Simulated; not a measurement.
# Ag2InLa, PBE: a self-consistent calculation at fixed positions

Program: an electronic-structure code (development build), plane waves with its own PAW datasets. The cell matches entry 1509645 of the Crystallography Open Database, at 1.001 times its volume per atom.

## Input

Lengths are in Å, energies in eV and positions fractional. Keys for the starting density, mixing and convergence are left out.

```yaml
crystal:
  lattice:
    - [0.0, 3.579557, 3.579557]
    - [3.579557, 0.0, 3.579557]
    - [3.579557, 3.579557, 0.0]
  atoms:
    - { symbol: Ag, position: [0.25, 0.25, 0.25] }
    - { symbol: Ag, position: [0.75, 0.75, 0.75] }
    - { symbol: In, position: [0.0, 0.0, 0.0] }
    - { symbol: La, position: [0.5, 0.5, 0.5] }
kpoints:
  mp_grid: { grid: [4, 4, 4], shift: [0.0, 0.0, 0.0] }
magnetization:
  spin_polarized: false
scf:
  occupations: { method: fermi_dirac }
  lower_state_search: "off"
hamiltonian:
  pseudopotentials: { kind: paw }
  xc: pbe
basis:
  ecutwfc: 420
```

## Result

- Free energy: -27030.4453 eV per cell, -6757.6113 eV per atom (its zero depends on the PAW datasets)
- Energy extrapolated to zero smearing: -27030.4098 eV per cell
- Valence electrons: 62
- k-points at the start of the run: 8
- Spin: not polarised

Electrons near each atom are the smooth valence density's integral over a sphere (radii in Å: Ag 1.40, In 1.40, La 1.40). The spheres may overlap, only waves up to 11 Å⁻¹ are summed, and the values aren't ionic charges.

| Atom | Electrons |
|---|---|
| Ag 1 | 18.09 |
| Ag 2 | 18.09 |
| In 3 | 11.43 |
| La 4 | 8.26 |

Long-wave Fourier components of the smooth valence density, as its integral over the cell times exp(-iG·r), in electrons:

| h k l | d, Å | Re | Im |
|---|---|---|---|
| 0 1 0 | 4.133 | 3.36 | 0.00 |
| 1 0 0 | 4.133 | 3.36 | 0.00 |
| 0 0 1 | 4.133 | 3.36 | 0.00 |
| 1 1 1 | 4.133 | 3.36 | 0.00 |
| 1 1 0 | 3.580 | -14.4 | 0.00 |
| 0 1 1 | 3.580 | -14.4 | 0.00 |
| 1 0 1 | 3.580 | -14.4 | 0.00 |
| 1 -1 0 | 2.531 | 31.0 | 0.00 |
| 1 2 1 | 2.531 | 31.0 | 0.00 |
| 2 1 1 | 2.531 | 31.0 | 0.00 |
| 0 1 -1 | 2.531 | 31.0 | 0.00 |
| 1 0 -1 | 2.531 | 31.0 | 0.00 |
| 1 1 2 | 2.531 | 31.0 | 0.00 |
| 0 2 1 | 2.159 | 3.38 | 0.00 |

This state isn't known to be the ground state.
